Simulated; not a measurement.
# ThSe2, a composed functional: a self-consistent calculation at fixed positions

Program: an electronic-structure code (development build), plane waves with its own PAW datasets. The cell is a known structure type with other elements put in, at an estimated volume. It was generated, and needn't be a real material.

## Input

Lengths are in Å, energies in eV and positions fractional. Keys for the starting density, mixing and convergence are left out.

```yaml
crystal:
  lattice:
    - [1.923901, 3.332292, 0.0]
    - [-1.923901, 3.332292, 0.0]
    - [0.0, 0.0, 6.201004]
  atoms:
    - { symbol: Th, position: [0.0, 0.0, 0.0] }
    - { symbol: Se, position: [0.33333, 0.33334, 0.2492] }
    - { symbol: Se, position: [0.66667, 0.66666, 0.7508] }
kpoints:
  mp_grid: { grid: [3, 3, 2], shift: [0, 0, 0] }
magnetization:
  spin_polarized: false
scf:
  occupations: { method: gaussian, width: 0.0693 }
hamiltonian:
  pseudopotentials: { kind: paw }
  xc:
    exchange: hjs_pbesol
    correlation: pbesol
    exx: { coeff: 0.203, omega: 0.245 }
basis:
  ecutwfc: 420
```

## Result

The hybrid ran on the mesh above. Its free energy and density were then corrected to a 5×5×3 mesh, by adding the change that a PBEsol run showed between the two meshes.

- Free energy: -23969.8947 eV per cell, -7989.9649 eV per atom (its zero depends on the PAW datasets)
- Valence electrons: 44
- k-points at the start of the run: 6
- Spin: not polarised

Electrons near each atom are the smooth valence density's integral over a sphere (radii in Å: Th 1.40, Se 1.40). The spheres may overlap, only waves up to 11 Å⁻¹ are summed, and the values aren't ionic charges.

| Atom | Electrons |
|---|---|
| Th 1 | 8.81 |
| Se 2 | 15.38 |
| Se 3 | 15.38 |

Long-wave Fourier components of the smooth valence density, as the integral over the cell of the density times exp(-iG·r), in electrons:

| h k l | d, Å | Re | Im |
|---|---|---|---|
| 0 0 1 | 6.201 | 9.03 | 0.00 |
| 1 1 0 | 3.332 | -7.05 | 0.00 |
| 0 1 0 | 3.332 | -7.05 | 0.00 |
| 1 0 0 | 3.332 | -7.05 | 0.00 |
| 0 0 2 | 3.100 | -18.2 | 0.00 |
| 0 1 1 | 2.935 | -15.1 | 0.00 |
| 0 1 -1 | 2.935 | 22.2 | 0.00 |
| 1 0 1 | 2.935 | -15.1 | 0.00 |
| 1 0 -1 | 2.935 | 22.2 | 0.00 |
| 1 1 1 | 2.935 | 22.2 | 0.00 |
| 1 1 -1 | 2.935 | -15.1 | 0.00 |
| 0 1 2 | 2.270 | 10.3 | 0.00 |
| 0 1 -2 | 2.270 | 11.1 | 0.00 |
| 1 0 2 | 2.270 | 10.3 | 0.00 |

This state isn't known to be the ground state.
